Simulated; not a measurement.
# O3VCu, r2SCAN: a self-consistent calculation at fixed positions

Program: an electronic-structure code (development build), plane waves with its own PAW datasets. The cell matches entry 1526340 of the Crystallography Open Database, at 0.978 times its volume per atom.

## Input

Lengths are in Å, energies in eV and positions fractional. Keys for the starting density, mixing and convergence are left out.

```yaml
crystal:
  lattice:
    - [4.92845839, 0.0, 0.0]
    - [2.35685659, 4.8173333, 0.0]
    - [-2.38874276, 1.13834225, 4.09984482]
  atoms:
    - { symbol: O, position: [0.3546, 0.2248, 0.9717] }
    - { symbol: V, position: [0.2087, 0.9368, 0.852], spin: 2.0 }
    - { symbol: O, position: [0.0112, 0.7636, 0.5628] }
    - { symbol: O, position: [0.2734, 0.7679, 0.2073] }
    - { symbol: Cu, position: [0.2214, 0.429, 0.3612], spin: 1.0 }
kpoints:
  mp_grid: { grid: [5, 4, 5], shift: [0.0, 0.5, 0.0] }
magnetization:
  spin_polarized: true
scf:
  occupations: { method: fermi_dirac }
hamiltonian:
  pseudopotentials: { kind: paw }
  xc: r2scan
basis:
  ecutwfc: 500
```

## Result

- Free energy: -11249.4448 eV per cell, -2249.8890 eV per atom (its zero depends on the PAW datasets)
- Energy extrapolated to zero smearing: -11249.3952 eV per cell
- Valence electrons: 50
- k-points at the start of the run: 50
- Spin: collinear
- Total spin moment of the cell: about 0.0 μB

Electrons near each atom are the smooth valence density's integral over a sphere (radii in Å: O 0.95, V 1.40, Cu 1.40). The spheres may overlap, only waves up to 11 Å⁻¹ are summed, and the values aren't ionic charges. The spin moments are the program's own, from other spheres that don't overlap.

| Atom | Electrons | Spin moment, μB |
|---|---|---|
| O 1 | 5.46 | -0.23 |
| V 2 | 12.82 | 0.61 |
| O 3 | 5.56 | -0.20 |
| O 4 | 5.57 | -0.20 |
| Cu 5 | 17.91 | -0.33 |

Long-wave Fourier components of the smooth valence density, as the integral over the cell of the density times exp(-iG·r), in electrons:

| h k l | d, Å | Re | Im |
|---|---|---|---|
| 0 1 0 | 4.642 | -3.65 | 2.25 |
| 0 0 1 | 4.100 | -2.79 | -6.71 |
| 1 0 -1 | 4.060 | 0.20 | -2.59 |
| 1 1 0 | 4.060 | -2.28 | 11.8 |
| 1 0 0 | 3.720 | 6.41 | -33.7 |
| 1 1 -1 | 3.600 | -6.35 | -21.1 |
| 0 1 1 | 3.585 | 10.3 | 15.3 |
| 0 1 -1 | 2.732 | 16.6 | -16.2 |
| 1 -1 -1 | 2.702 | -19.9 | -13.1 |
| 1 2 0 | 2.655 | 17.3 | -1.51 |
| 1 1 1 | 2.476 | 14.6 | -6.73 |
| 2 1 -1 | 2.463 | -13.1 | -4.28 |
| 1 0 -2 | 2.440 | -18.1 | 3.51 |
| 1 -1 0 | 2.379 | 1.33 | -0.63 |

This state isn't known to be the ground state.
